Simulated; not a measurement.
# B2I6, PBE: a self-consistent calculation at fixed positions

Program: an electronic-structure code (development build), plane waves with its own PAW datasets. The cell is strained, with displaced atoms. It was generated, and needn't be a real material.

## Input

Lengths are in Å, energies in eV and positions fractional. Keys for the starting density, mixing and convergence are left out.

```yaml
crystal:
  lattice:
    - [7.007213, 0.011355, -0.022719]
    - [-3.493772, 6.125051, -0.146731]
    - [-0.023932, -0.192295, 7.320326]
  atoms:
    - { symbol: B, position: [0.341118, 0.634268, 0.251969] }
    - { symbol: B, position: [0.669018, 0.33884, 0.743158] }
    - { symbol: I, position: [0.030329, 0.340375, 0.247249] }
    - { symbol: I, position: [0.660493, 0.020442, 0.755278] }
    - { symbol: I, position: [0.644669, 0.687297, 0.239338] }
    - { symbol: I, position: [0.9688, 0.648886, 0.735907] }
    - { symbol: I, position: [0.322901, 0.953797, 0.247813] }
    - { symbol: I, position: [0.349805, 0.334366, 0.748076] }
kpoints:
  mp_grid: { grid: [3, 3, 3], shift: [0.0, 0.0, 0.5] }
magnetization:
  spin_polarized: false
scf:
  occupations: { method: fermi_dirac }
  lower_state_search: "off"
hamiltonian:
  pseudopotentials: { kind: paw }
  xc: pbe
basis:
  ecutwfc: 420
```

## Result

- Free energy: -45389.0453 eV per cell, -5673.6307 eV per atom (its zero depends on the PAW datasets)
- Energy extrapolated to zero smearing: -45389.0453 eV per cell
- Valence electrons: 108
- k-points at the start of the run: 14
- Spin: not polarised

Electrons near each atom are the smooth valence density's integral over a sphere (radii in Å: B 1.15, I 1.40). The spheres may overlap, only waves up to 11 Å⁻¹ are summed, and the values aren't ionic charges.

| Atom | Electrons |
|---|---|
| B 1 | 2.83 |
| B 2 | 2.59 |
| I 3 | 15.13 |
| I 4 | 15.08 |
| I 5 | 15.24 |
| I 6 | 15.11 |
| I 7 | 15.08 |
| I 8 | 15.09 |

Long-wave Fourier components of the smooth valence density, as its integral over the cell times exp(-iG·r), in electrons:

| h k l | d, Å | Re | Im |
|---|---|---|---|
| 0 0 1 | 7.313 | 0.33 | -0.05 |
| 0 1 0 | 6.124 | -3.81 | 2.39 |
| 1 0 0 | 6.090 | -5.60 | -0.99 |
| 1 -1 0 | 6.074 | -4.07 | 3.55 |
| 0 1 -1 | 4.820 | -9.82 | 1.53 |
| 1 0 -1 | 4.754 | 9.06 | 1.52 |
| 1 -1 1 | 4.720 | 13.7 | 1.72 |
| 1 -1 -1 | 4.627 | -12.1 | 1.86 |
| 1 0 1 | 4.609 | -12.2 | -0.10 |
| 0 1 1 | 4.580 | 11.5 | -1.76 |
| 0 0 2 | 3.656 | -73.1 | -3.95 |
| 1 1 0 | 3.532 | -30.2 | -0.86 |
| 1 -2 0 | 3.523 | -33.6 | 1.29 |
| 2 -1 0 | 3.503 | -26.1 | -2.23 |

This state isn't known to be the ground state.
